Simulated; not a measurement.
# Sr2Co2O6, r2SCAN +U: a self-consistent calculation at fixed positions

Program: an electronic-structure code (development build), plane waves with its own PAW datasets. The cell matches entry 1551939 of the Crystallography Open Database, at 0.961 times its volume per atom.

## Input

Lengths are in Å, energies in eV and positions fractional. Keys for the starting density, mixing and convergence are left out.

```yaml
crystal:
  lattice:
    - [3.77814956, 0.0, 0.0]
    - [0.0, 3.77814956, 0.0]
    - [0.0, 0.0, 7.55629912]
  atoms:
    - { symbol: Sr, position: [0.0, 0.0, 0.0] }
    - { symbol: Sr, position: [0.0, 0.0, 0.5] }
    - { symbol: Co, position: [0.5, 0.5, 0.25], spin: 2.1 }
    - { symbol: Co, position: [0.5, 0.5, 0.75], spin: 2.1 }
    - { symbol: O, position: [0.5, 0.5, 0.0] }
    - { symbol: O, position: [0.5, 0.5, 0.5] }
    - { symbol: O, position: [0.0, 0.5, 0.25] }
    - { symbol: O, position: [0.0, 0.5, 0.75] }
    - { symbol: O, position: [0.5, 0.0, 0.25] }
    - { symbol: O, position: [0.5, 0.0, 0.75] }
  symmetry: { detect: false, time_reversal: true }
kpoints:
  mp_grid: { grid: [5, 5, 3], shift: [0.0, 0.0, 0.5] }
magnetization:
  spin_polarized: true
scf:
  occupations: { method: gaussian, width: 0.0117 }
hamiltonian:
  pseudopotentials: { kind: paw }
  xc: r2scan
  hubbard:
    projectors: all-electron-ortho-atomic
    sites: [{ species: Co, l: d, u_eff: 4.01 }]
basis:
  ecutwfc: 500
```

## Result

- Free energy: -20783.9784 eV per cell, -2078.3978 eV per atom (its zero depends on the PAW datasets)
- Energy extrapolated to zero smearing: -20783.9783 eV per cell
- Valence electrons: 90
- k-points at the start of the run: 38
- Spin: collinear
- Total spin moment of the cell: about 4.0 μB

Electrons near each atom are the smooth valence density's integral over a sphere (radii in Å: Sr 1.40, Co 1.39, O 0.95). The spheres may overlap, only waves up to 11 Å⁻¹ are summed, and the values aren't ionic charges. The spin moments are the program's own, from other spheres that don't overlap.

| Atom | Electrons | Spin moment, μB |
|---|---|---|
| Sr 1 | 8.11 | 0.01 |
| Sr 2 | 8.11 | 0.01 |
| Co 3 | 17.76 | 2.56 |
| Co 4 | 17.86 | 1.83 |
| O 5 | 5.71 | 0.01 |
| O 6 | 5.71 | 0.01 |
| O 7 | 5.72 | -0.10 |
| O 8 | 5.71 | -0.24 |
| O 9 | 5.72 | -0.10 |
| O 10 | 5.71 | -0.24 |

Long-wave Fourier components of the smooth valence density, as its integral over the cell times exp(-iG·r), in electrons:

| h k l | d, Å | Re | Im |
|---|---|---|---|
| 0 0 1 | 7.556 | 0.00 | 0.04 |
| 0 0 2 | 3.778 | -25.4 | 0.00 |
| 0 1 0 | 3.778 | -25.3 | 0.00 |
| 1 0 0 | 3.778 | -25.3 | 0.00 |
| 0 1 1 | 3.379 | 0.00 | -0.11 |
| 0 1 -1 | 3.379 | 0.00 | 0.10 |
| 1 0 1 | 3.379 | 0.00 | -0.11 |
| 1 0 -1 | 3.379 | 0.00 | 0.10 |
| 0 1 2 | 2.672 | 22.8 | 0.00 |
| 0 1 -2 | 2.672 | 22.7 | 0.00 |
| 1 0 2 | 2.672 | 22.8 | 0.00 |
| 1 0 -2 | 2.672 | 22.7 | 0.00 |
| 1 1 0 | 2.672 | 22.8 | 0.00 |
| 1 -1 0 | 2.672 | 22.7 | 0.00 |

This state isn't known to be the ground state.
